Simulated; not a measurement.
# Ag4Pb, PBE: a self-consistent calculation at fixed positions

Program: an electronic-structure code (development build), plane waves with its own PAW datasets. The cell is a known structure type with other elements put in, at an estimated volume. It was generated, and needn't be a real material.

## Input

Lengths are in Å, energies in eV and positions fractional. Keys for the starting density, mixing and convergence are left out.

```yaml
crystal:
  lattice:
    - [0.0, 4.864792, 0.0]
    - [4.864792, 0.0, 0.0]
    - [2.432396, 2.432396, -4.599044]
  atoms:
    - { symbol: Ag, position: [0.245, 0.245, 0.51] }
    - { symbol: Ag, position: [0.755, 0.755, 0.49] }
    - { symbol: Ag, position: [0.5, 0.0, 0.0] }
    - { symbol: Ag, position: [0.0, 0.5, 0.0] }
    - { symbol: Pb, position: [0.0, 0.0, 0.0] }
kpoints:
  mp_grid: { grid: [4, 4, 4], shift: [0.0, 0.0, 0.0] }
magnetization:
  spin_polarized: false
scf:
  occupations: { method: fermi_dirac }
  lower_state_search: "off"
hamiltonian:
  pseudopotentials: { kind: paw }
  xc: pbe
basis:
  ecutwfc: 420
```

## Result

- Free energy: -42261.6944 eV per cell, -8452.3389 eV per atom (its zero depends on the PAW datasets)
- Energy extrapolated to zero smearing: -42261.6718 eV per cell
- Valence electrons: 90
- k-points at the start of the run: 13
- Spin: not polarised

Electrons near each atom are the smooth valence density's integral over a sphere (radii in Å: Ag 1.40, Pb 1.40). The spheres may overlap, only waves up to 11 Å⁻¹ are summed, and the values aren't ionic charges.

| Atom | Electrons |
|---|---|
| Ag 1 | 18.18 |
| Ag 2 | 18.18 |
| Ag 3 | 18.26 |
| Ag 4 | 18.26 |
| Pb 5 | 13.12 |

Long-wave Fourier components of the smooth valence density, as its integral over the cell times exp(-iG·r), in electrons:

| h k l | d, Å | Re | Im |
|---|---|---|---|
| 0 0 1 | 4.599 | 10.5 | 0.00 |
| 0 1 0 | 4.300 | 11.0 | 0.00 |
| 0 1 1 | 4.300 | 11.0 | 0.00 |
| 1 0 0 | 4.300 | 11.0 | 0.00 |
| 1 0 1 | 4.300 | 11.0 | 0.00 |
| 1 1 1 | 3.440 | 8.48 | 0.00 |
| 1 -1 0 | 3.440 | 8.48 | 0.00 |
| 1 1 0 | 2.755 | -40.3 | 0.00 |
| 1 1 2 | 2.755 | -40.3 | 0.00 |
| 1 -1 1 | 2.755 | -40.3 | 0.00 |
| 1 -1 -1 | 2.755 | -40.3 | 0.00 |
| 0 1 2 | 2.594 | 3.99 | 0.00 |
| 0 1 -1 | 2.594 | 3.99 | 0.00 |
| 1 0 2 | 2.594 | 3.99 | 0.00 |

This state isn't known to be the ground state.
